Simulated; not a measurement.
# V2O6La2, PBE +U: a self-consistent calculation at fixed positions

Program: an electronic-structure code (development build), plane waves with its own PAW datasets. The cell is a known structure type with other elements put in, at an estimated volume. It was generated, and needn't be a real material.

## Input

Lengths are in Å, energies in eV and positions fractional. Keys for the starting density, mixing and convergence are left out.

```yaml
crystal:
  lattice:
    - [0.0, 4.0745976, 4.0745976]
    - [4.0745976, 0.0, 4.0745976]
    - [4.0745976, 4.0745976, 0.0]
  symmetry: { detect: false, time_reversal: true }
  atoms:
    - { symbol: V, position: [0.0, 0.0, 0.0], spin: 2.0 }
    - { symbol: V, position: [0.5, 0.5, 0.5], spin: -2.0 }
    - { symbol: O, position: [0.75, 0.25, 0.25] }
    - { symbol: O, position: [0.25, 0.75, 0.75] }
    - { symbol: O, position: [0.25, 0.75, 0.25] }
    - { symbol: O, position: [0.75, 0.25, 0.75] }
    - { symbol: O, position: [0.25, 0.25, 0.75] }
    - { symbol: O, position: [0.75, 0.75, 0.25] }
    - { symbol: La, position: [0.25, 0.25, 0.25] }
    - { symbol: La, position: [0.75, 0.75, 0.75] }
kpoints:
  mp_grid: { grid: [4, 4, 4], shift: [0.0, 0.0, 0.0] }
magnetization:
  spin_polarized: true
scf:
  occupations: { method: fermi_dirac }
  lower_state_search: "off"
hamiltonian:
  pseudopotentials: { kind: paw }
  xc: pbe
  hubbard:
    projectors: all-electron-ortho-atomic
    sites: [{ l: d, u_eff: 2.87, site: 0 }, { l: d, u_eff: 2.87, site: 1 }]
basis:
  ecutwfc: 420
```

## Result

- Free energy: -21738.6232 eV per cell, -2173.8623 eV per atom (its zero depends on the PAW datasets)
- Energy extrapolated to zero smearing: -21738.6228 eV per cell
- Valence electrons: 84
- k-points at the start of the run: 36
- Spin: collinear
- Total spin moment of the cell: about 0.0 μB

Electrons near each atom are the smooth valence density's integral over a sphere (radii in Å: V 1.40, O 0.95, La 1.40). The spheres may overlap, only waves up to 11 Å⁻¹ are summed, and the values aren't ionic charges. The spin moments are the program's own, from other spheres that don't overlap.

| Atom | Electrons | Spin moment, μB |
|---|---|---|
| V 1 | 12.63 | 1.51 |
| V 2 | 12.63 | -1.51 |
| O 3 | 5.67 | 0.00 |
| O 4 | 5.67 | 0.00 |
| O 5 | 5.67 | 0.00 |
| O 6 | 5.67 | 0.00 |
| O 7 | 5.67 | 0.00 |
| O 8 | 5.67 | 0.00 |
| La 9 | 8.00 | 0.00 |
| La 10 | 8.00 | 0.00 |

Long-wave Fourier components of the smooth valence density, as the integral over the cell of the density times exp(-iG·r), in electrons:

| h k l | d, Å | Re | Im |
|---|---|---|---|
| 0 0 1 | 4.705 | 0.02 | 0.00 |
| 1 0 0 | 4.705 | -0.02 | 0.00 |
| 0 1 1 | 4.075 | 18.2 | 0.00 |
| 1 0 1 | 4.075 | 18.2 | 0.00 |
| 1 1 0 | 4.075 | 18.2 | 0.00 |
| 0 1 -1 | 2.881 | 14.6 | 0.00 |
| 1 0 -1 | 2.881 | 14.7 | 0.00 |
| 1 1 2 | 2.881 | 14.6 | 0.00 |
| 1 2 1 | 2.881 | 14.5 | 0.00 |
| 1 -1 0 | 2.881 | 14.6 | 0.00 |
| 2 1 1 | 2.881 | 14.6 | 0.00 |
| 0 1 2 | 2.457 | 0.06 | 0.00 |
| 0 2 1 | 2.457 | -0.05 | 0.00 |
| 1 0 2 | 2.457 | 0.11 | 0.00 |

This state isn't known to be the ground state.
